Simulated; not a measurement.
# C2, PBE: a self-consistent calculation at fixed positions

Program: an electronic-structure code (development build), plane waves with its own PAW datasets. The system is an isolated atom, molecule or cluster in a periodic box.

## Input

Lengths are in Å, energies in eV and positions fractional. Keys for the starting density, mixing and convergence are left out.

```yaml
crystal:
  lattice:
    - [9.587136, 0.0, 0.0]
    - [0.0, 6.657544, 0.0]
    - [0.0, 0.0, 10.141554]
  atoms:
    - { symbol: C, position: [0.633121, 0.282466, 0.372551] }
    - { symbol: C, position: [0.57898, 0.408188, 0.25116] }
kpoints:
  mp_grid: { grid: [1, 1, 1], shift: [0.0, 0.0, 0.0] }
magnetization:
  spin_polarized: false
scf:
  occupations: { method: fermi_dirac }
  lower_state_search: "off"
hamiltonian:
  pseudopotentials: { kind: paw }
  xc: pbe
basis:
  ecutwfc: 420
```

## Result

- Free energy: -491.3404 eV per cell, -245.6702 eV per atom (its zero depends on the PAW datasets)
- Energy extrapolated to zero smearing: -491.1495 eV per cell
- Valence electrons: 8
- k-points at the start of the run: 1
- Spin: not polarised

Electrons near each atom are the smooth valence density's integral over a sphere (radii in Å: C 1.06). The spheres may overlap, only waves up to 11 Å⁻¹ are summed, and the values aren't ionic charges.

| Atom | Electrons |
|---|---|
| C 1 | 3.25 |
| C 2 | 3.25 |

Long-wave Fourier components of the smooth valence density, as its integral over the cell times exp(-iG·r), in electrons:

| h k l | d, Å | Re | Im |
|---|---|---|---|
| 0 0 1 | 10.142 | -2.64 | -6.45 |
| 1 0 0 | 9.587 | -5.80 | 4.56 |
| 1 0 1 | 6.967 | 5.19 | 2.94 |
| 1 0 -1 | 6.967 | -1.89 | -6.64 |
| 0 1 0 | 6.657 | -3.62 | -5.31 |
| 0 1 1 | 5.566 | -3.64 | 5.52 |
| 0 1 -1 | 5.566 | 4.53 | -0.97 |
| 1 1 0 | 5.468 | 6.09 | 1.92 |
| 1 -1 0 | 5.468 | -0.37 | -5.48 |
| 0 0 2 | 5.071 | -3.22 | 3.17 |
| 1 1 1 | 4.813 | -0.51 | -6.12 |
| 1 1 -1 | 4.813 | -3.23 | 3.88 |
| 1 -1 1 | 4.813 | -3.17 | 1.56 |
| 1 -1 -1 | 4.813 | 5.79 | 1.93 |

This state isn't known to be the ground state.
